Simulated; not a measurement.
# BiSb, PBE: a self-consistent calculation at fixed positions

Program: an electronic-structure code (development build), plane waves with its own PAW datasets. The cell is a known structure type with other elements put in, then strained and with its atoms displaced. It was generated, and needn't be a real material.

## Input

Lengths are in Å, energies in eV and positions fractional. Keys for the starting density, mixing and convergence are left out.

```yaml
crystal:
  lattice:
    - [-0.025039, 3.084212, 3.183704]
    - [3.184671, -0.060186, 3.218851]
    - [3.142542, 3.077231, -0.018058]
  atoms:
    - { symbol: Bi, position: [0.016023, 0.977678, 0.025711] }
    - { symbol: Sb, position: [0.479619, 0.523892, 0.465094] }
kpoints:
  mp_grid: { grid: [5, 5, 5], shift: [0.0, 0.5, 0.5] }
magnetization:
  spin_polarized: false
scf:
  occupations: { method: fermi_dirac }
  lower_state_search: "off"
hamiltonian:
  pseudopotentials: { kind: paw }
  xc: pbe
basis:
  ecutwfc: 420
```

## Result

- Free energy: -18880.9265 eV per cell, -9440.4632 eV per atom (its zero depends on the PAW datasets)
- Energy extrapolated to zero smearing: -18880.9227 eV per cell
- Valence electrons: 30
- k-points at the start of the run: 63
- Spin: not polarised

Electrons near each atom are the smooth valence density's integral over a sphere (radii in Å: Bi 1.40, Sb 1.40). The spheres may overlap, only waves up to 11 Å⁻¹ are summed, and the values aren't ionic charges.

| Atom | Electrons |
|---|---|
| Bi 1 | 12.81 |
| Sb 2 | 13.08 |

Long-wave Fourier components of the smooth valence density, as its integral over the cell times exp(-iG·r), in electrons:

| h k l | d, Å | Re | Im |
|---|---|---|---|
| 0 1 0 | 3.708 | -0.76 | 2.89 |
| 1 0 0 | 3.654 | -0.76 | -2.26 |
| 0 0 1 | 3.642 | -0.67 | -3.74 |
| 1 1 1 | 3.614 | -0.68 | -3.13 |
| 1 1 0 | 3.210 | 17.8 | 0.13 |
| 0 1 1 | 3.175 | 17.6 | 0.46 |
| 1 0 1 | 3.110 | 16.5 | 0.99 |
| 1 2 1 | 2.263 | 12.2 | 0.42 |
| 0 1 -1 | 2.252 | 11.4 | -0.83 |
| 1 0 -1 | 2.252 | 12.1 | -0.28 |
| 1 -1 0 | 2.246 | 11.6 | 0.56 |
| 2 1 1 | 2.215 | 11.3 | 0.95 |
| 1 1 2 | 2.199 | 10.9 | 1.20 |
| 1 2 0 | 1.944 | -1.46 | 1.73 |

This state isn't known to be the ground state.
